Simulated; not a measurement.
# Na2Cl2Hg, a composed functional: a self-consistent calculation at fixed positions

Program: an electronic-structure code (development build), plane waves with its own PAW datasets. The cell is a known structure type with other elements put in, at an estimated volume. It was generated, and needn't be a real material.

## Input

Lengths are in Å, energies in eV and positions fractional. Keys for the starting density, mixing and convergence are left out.

```yaml
crystal:
  lattice:
    - [0.0, 3.909873, 0.0]
    - [3.909873, 0.0, 0.0]
    - [1.954936, 1.954936, -7.618123]
  atoms:
    - { symbol: Na, position: [0.325, 0.325, 0.35] }
    - { symbol: Na, position: [0.675, 0.675, 0.65] }
    - { symbol: Cl, position: [0.148, 0.148, 0.704] }
    - { symbol: Cl, position: [0.852, 0.852, 0.296] }
    - { symbol: Hg, position: [0.0, 0.0, 0.0] }
kpoints:
  mp_grid: { grid: [5, 5, 3], shift: [0.5, 0.5, 0.5] }
magnetization:
  spin_polarized: false
scf:
  occupations: { method: fermi_dirac }
  lower_state_search: "off"
hamiltonian:
  pseudopotentials: { kind: paw }
  xc: { exchange: slater, correlation: pbe }
basis:
  ecutwfc: 420
```

## Result

- Free energy: -18392.7317 eV per cell, -3678.5463 eV per atom (its zero depends on the PAW datasets)
- Energy extrapolated to zero smearing: -18392.7054 eV per cell
- Valence electrons: 52
- k-points at the start of the run: 24
- Spin: not polarised

Electrons near each atom are the smooth valence density's integral over a sphere (radii in Å: Na 1.40, Cl 1.28, Hg 1.40). The spheres may overlap, only waves up to 11 Å⁻¹ are summed, and the values aren't ionic charges.

| Atom | Electrons |
|---|---|
| Na 1 | 8.31 |
| Na 2 | 8.31 |
| Cl 3 | 6.33 |
| Cl 4 | 6.33 |
| Hg 5 | 18.80 |

Long-wave Fourier components of the smooth valence density, as its integral over the cell times exp(-iG·r), in electrons:

| h k l | d, Å | Re | Im |
|---|---|---|---|
| 0 0 1 | 7.618 | 5.05 | 0.00 |
| 0 0 2 | 3.809 | 2.85 | 0.00 |
| 0 1 0 | 3.787 | 13.5 | 0.00 |
| 0 1 1 | 3.787 | 13.5 | 0.00 |
| 1 0 0 | 3.787 | 13.5 | 0.00 |
| 1 0 1 | 3.787 | 13.5 | 0.00 |
| 0 1 2 | 3.098 | 19.2 | 0.00 |
| 1 0 2 | 3.098 | 19.2 | 0.00 |
| 0 1 -1 | 3.098 | 19.2 | 0.00 |
| 1 0 -1 | 3.098 | 19.2 | 0.00 |
| 1 1 1 | 2.765 | 30.5 | 0.00 |
| 1 -1 0 | 2.765 | 30.5 | 0.00 |
| 1 1 0 | 2.599 | 1.98 | 0.00 |
| 1 1 2 | 2.599 | 1.98 | 0.00 |

This state isn't known to be the ground state.
